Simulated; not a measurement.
# Li4Ir4B4, PBE: a self-consistent calculation at fixed positions

Program: an electronic-structure code (development build), plane waves with its own PAW datasets. The cell is strained, with displaced atoms. It was generated, and needn't be a real material.

## Input

Lengths are in Å, energies in eV and positions fractional. Keys for the starting density, mixing and convergence are left out.

```yaml
crystal:
  lattice:
    - [-0.085623, 4.629073, 3.137134]
    - [-0.025199, -4.585527, 3.071958]
    - [5.456958, -0.056315, -3.199368]
  atoms:
    - { symbol: Li, position: [0.453018, 0.488022, 0.96855] }
    - { symbol: Li, position: [0.996074, 0.485282, 0.476826] }
    - { symbol: Li, position: [0.970509, 0.459488, 0.992409] }
    - { symbol: Li, position: [0.00429, 0.037639, 0.534444] }
    - { symbol: Ir, position: [0.537503, 0.28747, 0.520897] }
    - { symbol: Ir, position: [0.225763, 0.981028, 0.977668] }
    - { symbol: Ir, position: [0.506064, 0.744921, 0.488144] }
    - { symbol: Ir, position: [0.743636, 0.999311, 0.029559] }
    - { symbol: B, position: [0.197575, 0.282351, 0.243314] }
    - { symbol: B, position: [0.558868, 0.99046, 0.27201] }
    - { symbol: B, position: [0.835585, 0.714273, 0.759373] }
    - { symbol: B, position: [0.437733, 0.016826, 0.694648] }
kpoints:
  mp_grid: { grid: [4, 4, 4], shift: [0.5, 0.5, 0.0] }
magnetization:
  spin_polarized: false
scf:
  occupations: { method: fermi_dirac, width: 0.0166 }
  lower_state_search: "off"
hamiltonian:
  pseudopotentials: { kind: paw }
  xc: pbe
basis:
  ecutwfc: 420
```

## Result

- Free energy: -49188.0304 eV per cell, -4099.0025 eV per atom (its zero depends on the PAW datasets)
- Energy extrapolated to zero smearing: -49188.0294 eV per cell
- Valence electrons: 92
- k-points at the start of the run: 32
- Spin: not polarised

Electrons near each atom are the smooth valence density's integral over a sphere (radii in Å: Li 1.40, Ir 1.40, B 1.15). The spheres may overlap, only waves up to 11 Å⁻¹ are summed, and the values aren't ionic charges.

| Atom | Electrons |
|---|---|
| Li 1 | 2.83 |
| Li 2 | 2.99 |
| Li 3 | 2.92 |
| Li 4 | 2.92 |
| Ir 5 | 16.48 |
| Ir 6 | 16.39 |
| Ir 7 | 16.39 |
| Ir 8 | 16.21 |
| B 9 | 3.14 |
| B 10 | 3.26 |
| B 11 | 3.49 |
| B 12 | 3.11 |

Long-wave Fourier components of the smooth valence density, as its integral over the cell times exp(-iG·r), in electrons:

| h k l | d, Å | Re | Im |
|---|---|---|---|
| 0 0 1 | 5.399 | -1.06 | 0.79 |
| 1 0 -1 | 4.738 | 22.9 | -3.66 |
| 0 1 -1 | 4.662 | 25.8 | 2.18 |
| 1 -1 0 | 4.607 | 0.32 | 0.77 |
| 1 0 0 | 4.605 | -22.3 | 3.36 |
| 0 1 0 | 4.583 | 21.9 | 0.40 |
| 1 -1 -1 | 3.526 | -9.62 | -0.96 |
| 1 -1 1 | 3.483 | 9.65 | 1.04 |
| 1 1 -1 | 3.103 | -3.13 | -0.02 |
| 1 0 -2 | 3.008 | -19.7 | 0.89 |
| 0 1 -2 | 2.974 | 15.3 | 3.52 |
| 0 1 1 | 2.913 | 16.8 | 0.25 |
| 1 0 1 | 2.906 | 18.5 | -2.65 |
| 1 1 -2 | 2.732 | 1.26 | -1.58 |

This state isn't known to be the ground state.
